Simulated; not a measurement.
# F6CrHg, a composed functional: a self-consistent calculation at fixed positions

Program: an electronic-structure code (development build), plane waves with its own PAW datasets. The cell is disordered. It was generated, and needn't be a real material.

## Input

Lengths are in Å, energies in eV and positions fractional. Keys for the starting density, mixing and convergence are left out.

```yaml
crystal:
  lattice:
    - [4.998924, 0.406982, 0.826906]
    - [0.060912, 5.433136, -0.257823]
    - [0.952763, -0.640717, 4.55837]
  atoms:
    - { symbol: F, position: [0.774697, 0.771785, 0.880883] }
    - { symbol: F, position: [0.421773, 0.89359, 0.482617] }
    - { symbol: F, position: [0.167737, 0.232805, 0.611579] }
    - { symbol: F, position: [0.783857, 0.409356, 0.709215] }
    - { symbol: F, position: [0.572545, 0.571827, 0.182312] }
    - { symbol: F, position: [0.891062, 0.099202, 0.026068] }
    - { symbol: Cr, position: [0.385406, 0.165355, 0.017755] }
    - { symbol: Hg, position: [0.011683, 0.736132, 0.287401] }
kpoints:
  mp_grid: { grid: [4, 4, 4], shift: [0.0, 0.0, 0.0] }
magnetization:
  spin_polarized: false
scf:
  occupations: { method: fermi_dirac }
  lower_state_search: "off"
hamiltonian:
  pseudopotentials: { kind: paw }
  xc: { exchange: r2scan, correlation: pbe }
basis:
  ecutwfc: 500
```

## Result

- Free energy: -22049.5890 eV per cell, -2756.1986 eV per atom (its zero depends on the PAW datasets)
- Energy extrapolated to zero smearing: -22049.4709 eV per cell
- Valence electrons: 76
- k-points at the start of the run: 36
- Spin: not polarised

Electrons near each atom are the smooth valence density's integral over a sphere (radii in Å: F 0.96, Cr 1.40, Hg 1.40). The spheres may overlap, only waves up to 11 Å⁻¹ are summed, and the values aren't ionic charges.

| Atom | Electrons |
|---|---|
| F 1 | 6.57 |
| F 2 | 6.56 |
| F 3 | 6.55 |
| F 4 | 6.52 |
| F 5 | 6.56 |
| F 6 | 6.60 |
| Cr 7 | 12.19 |
| Hg 8 | 18.11 |

Long-wave Fourier components of the smooth valence density, as its integral over the cell times exp(-iG·r), in electrons:

| h k l | d, Å | Re | Im |
|---|---|---|---|
| 0 1 0 | 5.284 | 5.09 | 6.08 |
| 1 0 0 | 4.709 | 6.64 | 2.26 |
| 0 0 1 | 4.299 | 7.89 | -9.36 |
| 1 0 1 | 3.990 | -10.9 | 3.19 |
| 1 1 0 | 3.828 | -11.1 | 0.50 |
| 0 1 -1 | 3.772 | -13.3 | -8.88 |
| 1 -1 1 | 3.303 | 2.49 | -2.18 |
| 1 -1 0 | 3.269 | 8.11 | -17.9 |
| 1 1 1 | 3.077 | 13.6 | 1.17 |
| 0 1 1 | 3.021 | 20.2 | -7.17 |
| 1 0 -1 | 2.716 | 0.41 | 10.1 |
| 1 1 -1 | 2.681 | -13.3 | 14.5 |
| 0 2 0 | 2.642 | -16.8 | -8.21 |
| 0 2 -1 | 2.515 | 10.6 | -20.1 |

This state isn't known to be the ground state.
